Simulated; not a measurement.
# Ru2Be2F8, a composed functional: a self-consistent calculation at fixed positions

Program: an electronic-structure code (development build), plane waves with its own PAW datasets. The cell is a known structure type with other elements put in, then strained and with its atoms displaced. It was generated, and needn't be a real material.

## Input

Lengths are in Å, energies in eV and positions fractional. Keys for the starting density, mixing and convergence are left out.

```yaml
crystal:
  lattice:
    - [3.66844, -0.006706, -0.002607]
    - [1.846217, -6.550349, -0.001104]
    - [0.003707, 0.000158, -5.23562]
  atoms:
    - { symbol: Ru, position: [0.886632, 0.282127, 0.568767] }
    - { symbol: Ru, position: [0.17427, 0.653233, 0.034395] }
    - { symbol: Be, position: [0.395774, 0.16703, 0.996981] }
    - { symbol: Be, position: [0.591772, 0.824366, 0.517139] }
    - { symbol: F, position: [0.373552, 0.33528, 0.262801] }
    - { symbol: F, position: [0.638174, 0.686246, 0.774383] }
    - { symbol: F, position: [0.362265, 0.369545, 0.821781] }
    - { symbol: F, position: [0.689628, 0.602527, 0.282748] }
    - { symbol: F, position: [0.431756, 0.041242, 0.666401] }
    - { symbol: F, position: [0.553242, 0.9498, 0.170769] }
    - { symbol: F, position: [0.878222, 0.163692, 0.988762] }
    - { symbol: F, position: [0.106813, 0.823058, 0.478693] }
kpoints:
  mp_grid: { grid: [5, 3, 4], shift: [0.0, 0.0, 0.0] }
magnetization:
  spin_polarized: true
scf:
  occupations: { method: fermi_dirac }
hamiltonian:
  pseudopotentials: { kind: paw }
  xc:
    exchange: { pbe: { weight: 1.0, kappa: 1.291, mu: 0.2143 } }
    correlation: lyp
basis:
  ecutwfc: 420
```

## Result

- Free energy: -18424.5324 eV per cell, -1535.3777 eV per atom (its zero depends on the PAW datasets)
- Energy extrapolated to zero smearing: -18424.4404 eV per cell
- Valence electrons: 92
- k-points at the start of the run: 31
- Spin: collinear
- Total spin moment of the cell: about 0.1 μB

Electrons near each atom are the smooth valence density's integral over a sphere (radii in Å: Ru 1.40, Be 1.31, F 0.96). The spheres may overlap, only waves up to 11 Å⁻¹ are summed, and the values aren't ionic charges. The spin moments are the program's own, from other spheres that don't overlap.

| Atom | Electrons | Spin moment, μB |
|---|---|---|
| Ru 1 | 14.36 | -2.81 |
| Ru 2 | 14.41 | 2.79 |
| Be 3 | 3.62 | 0.00 |
| Be 4 | 3.56 | 0.00 |
| F 5 | 6.73 | -0.03 |
| F 6 | 6.77 | 0.08 |
| F 7 | 6.80 | -0.02 |
| F 8 | 6.73 | 0.08 |
| F 9 | 6.79 | -0.07 |
| F 10 | 6.76 | 0.03 |
| F 11 | 6.76 | -0.07 |
| F 12 | 6.75 | 0.03 |

Long-wave Fourier components of the smooth valence density, as its integral over the cell times exp(-iG·r), in electrons:

| h k l | d, Å | Re | Im |
|---|---|---|---|
| 0 1 0 | 6.547 | -6.10 | -1.99 |
| 0 0 1 | 5.236 | 2.75 | 1.63 |
| 0 1 -1 | 4.089 | -12.7 | 5.83 |
| 0 1 1 | 4.089 | 2.72 | 10.0 |
| 1 1 0 | 3.536 | 2.21 | 0.70 |
| 1 0 0 | 3.529 | -3.83 | -1.37 |
| 0 2 0 | 3.273 | -15.6 | -4.44 |
| 1 1 1 | 2.932 | 6.86 | 15.5 |
| 1 1 -1 | 2.928 | -6.34 | 14.3 |
| 1 0 1 | 2.928 | -4.87 | -5.79 |
| 1 0 -1 | 2.925 | -2.97 | -7.94 |
| 1 2 0 | 2.813 | -7.54 | -6.40 |
| 1 -1 0 | 2.803 | -6.77 | 4.37 |
| 0 2 -1 | 2.776 | 2.96 | -10.2 |

This state isn't known to be the ground state.
